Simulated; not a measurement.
# GdSe3Si, revPBE: a self-consistent calculation at fixed positions

Program: an electronic-structure code (development build), plane waves with its own PAW datasets. The cell is a known structure type with other elements put in, at an estimated volume. It was generated, and needn't be a real material.

## Input

Lengths are in Å, energies in eV and positions fractional. Keys for the starting density, mixing and convergence are left out.

```yaml
crystal:
  lattice:
    - [4.750554, 0.0, 0.0]
    - [0.0, 4.750554, 0.0]
    - [0.0, 0.0, 4.750554]
  atoms:
    - { symbol: Gd, position: [0.0, 0.0, 0.0] }
    - { symbol: Se, position: [0.0, 0.5, 0.5] }
    - { symbol: Se, position: [0.5, 0.0, 0.5] }
    - { symbol: Se, position: [0.5, 0.5, 0.0] }
    - { symbol: Si, position: [0.5, 0.5, 0.5] }
kpoints:
  mp_grid: { grid: [4, 4, 4], shift: [0.5, 0.5, 0.5] }
magnetization:
  spin_polarized: false
scf:
  occupations: { method: fermi_dirac }
  lower_state_search: "off"
hamiltonian:
  pseudopotentials: { kind: paw }
  xc: revpbe
basis:
  ecutwfc: 420
```

## Result

- Free energy: -26394.0807 eV per cell, -5278.8161 eV per atom (its zero depends on the PAW datasets)
- Energy extrapolated to zero smearing: -26393.6620 eV per cell
- Valence electrons: 70
- k-points at the start of the run: 4
- Spin: not polarised

Electrons near each atom are the smooth valence density's integral over a sphere (radii in Å: Gd 1.40, Se 1.40, Si 1.40). The spheres may overlap, only waves up to 11 Å⁻¹ are summed, and the values aren't ionic charges.

| Atom | Electrons |
|---|---|
| Gd 1 | 15.65 |
| Se 2 | 15.24 |
| Se 3 | 15.24 |
| Se 4 | 15.24 |
| Si 5 | 3.82 |

Long-wave Fourier components of the smooth valence density, as its integral over the cell times exp(-iG·r), in electrons:

| h k l | d, Å | Re | Im |
|---|---|---|---|
| 0 0 1 | 4.751 | -1.90 | 0.00 |
| 0 1 0 | 4.751 | -1.90 | 0.00 |
| 1 0 0 | 4.751 | -1.90 | 0.00 |
| 0 1 1 | 3.359 | 1.07 | 0.00 |
| 0 1 -1 | 3.359 | 1.07 | 0.00 |
| 1 0 1 | 3.359 | 1.07 | 0.00 |
| 1 0 -1 | 3.359 | 1.07 | 0.00 |
| 1 1 0 | 3.359 | 1.07 | 0.00 |
| 1 -1 0 | 3.359 | 1.07 | 0.00 |
| 1 1 1 | 2.743 | 39.7 | 0.00 |
| 1 1 -1 | 2.743 | 39.7 | 0.00 |
| 1 -1 1 | 2.743 | 39.7 | 0.00 |
| 1 -1 -1 | 2.743 | 39.7 | 0.00 |
| 0 0 2 | 2.375 | 36.2 | 0.00 |

This state isn't known to be the ground state.
